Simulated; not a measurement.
# Br2Gd2Cd2F6, r2SCAN: a self-consistent calculation at fixed positions

Program: an electronic-structure code (development build), plane waves with its own PAW datasets. The cell is a known structure type with other elements put in, at an estimated volume. It was generated, and needn't be a real material.

## Input

Lengths are in Å, energies in eV and positions fractional. Keys for the starting density, mixing and convergence are left out.

```yaml
crystal:
  lattice:
    - [3.782855, 0.0, 0.0]
    - [1.891427, -7.035111, 0.0]
    - [0.0, 0.0, -9.907757]
  atoms:
    - { symbol: Br, position: [0.74723, 0.50554, 0.75] }
    - { symbol: Br, position: [0.25277, 0.49446, 0.25] }
    - { symbol: Gd, position: [0.0, 0.0, 0.5] }
    - { symbol: Gd, position: [0.0, 0.0, 0.0] }
    - { symbol: Cd, position: [0.45971, 0.08058, 0.75] }
    - { symbol: Cd, position: [0.54029, 0.91942, 0.25] }
    - { symbol: F, position: [0.37517, 0.24966, 0.54772] }
    - { symbol: F, position: [0.62483, 0.75034, 0.04772] }
    - { symbol: F, position: [0.62483, 0.75034, 0.45228] }
    - { symbol: F, position: [0.37517, 0.24966, 0.95228] }
    - { symbol: F, position: [0.06411, 0.87178, 0.75] }
    - { symbol: F, position: [0.93589, 0.12822, 0.25] }
kpoints:
  mp_grid: { grid: [5, 3, 2], shift: [0.5, 0.5, 0.5] }
magnetization:
  spin_polarized: false
scf:
  occupations: { method: fermi_dirac }
  lower_state_search: standard
hamiltonian:
  pseudopotentials: { kind: paw }
  xc: r2scan
basis:
  ecutwfc: 500
```

## Result

- Free energy: -45663.9163 eV per cell, -3805.3264 eV per atom (its zero depends on the PAW datasets)
- Valence electrons: 132
- Spin: not polarised

Electrons near each atom are the smooth valence density's integral over a sphere (radii in Å: Br 1.40, Gd 1.40, Cd 1.40, F 0.96). The spheres may overlap, only waves up to 11 Å⁻¹ are summed, and the values aren't ionic charges.

| Atom | Electrons |
|---|---|
| Br 1 | 5.89 |
| Br 2 | 5.89 |
| Gd 3 | 15.68 |
| Gd 4 | 15.68 |
| Cd 5 | 18.59 |
| Cd 6 | 18.59 |
| F 7 | 6.64 |
| F 8 | 6.64 |
| F 9 | 6.64 |
| F 10 | 6.64 |
| F 11 | 6.66 |
| F 12 | 6.66 |

Long-wave Fourier components of the smooth valence density, as its integral over the cell times exp(-iG·r), in electrons:

| h k l | d, Å | Re | Im |
|---|---|---|---|
| 0 1 0 | 7.035 | 60.2 | 0.00 |
| 0 1 1 | 5.736 | 14.9 | 0.00 |
| 0 1 -1 | 5.736 | -14.9 | 0.00 |
| 0 0 2 | 4.954 | -7.16 | 0.00 |
| 0 1 2 | 4.050 | -1.66 | 0.00 |
| 0 1 -2 | 4.050 | -1.66 | 0.00 |
| 1 0 0 | 3.653 | -11.0 | 0.00 |
| 1 1 0 | 3.653 | -11.0 | 0.00 |
| 0 2 0 | 3.518 | 22.8 | 0.00 |
| 1 0 1 | 3.428 | 9.58 | 0.00 |
| 1 0 -1 | 3.428 | -9.58 | 0.00 |
| 1 1 1 | 3.428 | -9.58 | 0.00 |
| 1 1 -1 | 3.428 | 9.58 | 0.00 |
| 0 2 1 | 3.315 | 13.2 | 0.00 |

This state isn't known to be the ground state.
